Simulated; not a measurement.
# Bi4La2Au2, PBEsol: a self-consistent calculation at fixed positions

Program: an electronic-structure code (development build), plane waves with its own PAW datasets. The cell is a known structure type with other elements put in, then strained and with its atoms displaced. It was generated, and needn't be a real material.

## Input

Lengths are in Å, energies in eV and positions fractional. Keys for the starting density, mixing and convergence are left out.

```yaml
crystal:
  lattice:
    - [4.664116, 0.011264, -0.025437]
    - [0.011264, 4.62189, 0.000132]
    - [-0.054619, 0.000283, 9.973914]
  atoms:
    - { symbol: Bi, position: [0.243733, 0.238493, 0.808844] }
    - { symbol: Bi, position: [0.723395, 0.759635, 0.180398] }
    - { symbol: La, position: [0.752314, 0.764009, 0.758492] }
    - { symbol: La, position: [0.27196, 0.236173, 0.230004] }
    - { symbol: Bi, position: [0.763489, 0.216502, 0.51466] }
    - { symbol: Bi, position: [0.254559, 0.743718, 0.504272] }
    - { symbol: Au, position: [0.764763, 0.25781, 0.013402] }
    - { symbol: Au, position: [0.268764, 0.747315, 0.994705] }
kpoints:
  mp_grid: { grid: [4, 4, 2], shift: [0.5, 0.0, 0.0] }
magnetization:
  spin_polarized: false
scf:
  occupations: { method: fermi_dirac }
  lower_state_search: "off"
hamiltonian:
  pseudopotentials: { kind: paw }
  xc: pbesol
basis:
  ecutwfc: 420
```

## Result

- Free energy: -87309.8260 eV per cell, -10913.7283 eV per atom (its zero depends on the PAW datasets)
- Energy extrapolated to zero smearing: -87309.7709 eV per cell
- Valence electrons: 120
- k-points at the start of the run: 16
- Spin: not polarised

Electrons near each atom are the smooth valence density's integral over a sphere (radii in Å: Bi 1.40, La 1.40, Au 1.40). The spheres may overlap, only waves up to 11 Å⁻¹ are summed, and the values aren't ionic charges.

| Atom | Electrons |
|---|---|
| Bi 1 | 12.93 |
| Bi 2 | 12.98 |
| La 3 | 8.25 |
| La 4 | 8.23 |
| Bi 5 | 12.89 |
| Bi 6 | 12.87 |
| Au 7 | 17.87 |
| Au 8 | 17.87 |

Long-wave Fourier components of the smooth valence density, as its integral over the cell times exp(-iG·r), in electrons:

| h k l | d, Å | Re | Im |
|---|---|---|---|
| 0 0 1 | 9.973 | 21.0 | 1.19 |
| 0 0 2 | 4.987 | 24.0 | -6.47 |
| 1 0 0 | 4.664 | -2.04 | -0.06 |
| 0 1 0 | 4.622 | 3.58 | 0.28 |
| 1 0 -1 | 4.243 | -9.52 | -2.67 |
| 1 0 1 | 4.207 | 6.21 | 3.02 |
| 0 1 1 | 4.194 | 3.76 | 0.38 |
| 0 1 -1 | 4.193 | -7.95 | -0.42 |
| 1 0 -2 | 3.425 | -13.9 | -0.66 |
| 0 1 2 | 3.390 | 5.89 | 0.92 |
| 0 1 -2 | 3.390 | -7.95 | 1.52 |
| 1 0 2 | 3.388 | 16.6 | 1.60 |
| 0 0 3 | 3.325 | -10.9 | -0.82 |
| 1 1 0 | 3.291 | 16.1 | -3.05 |

This state isn't known to be the ground state.
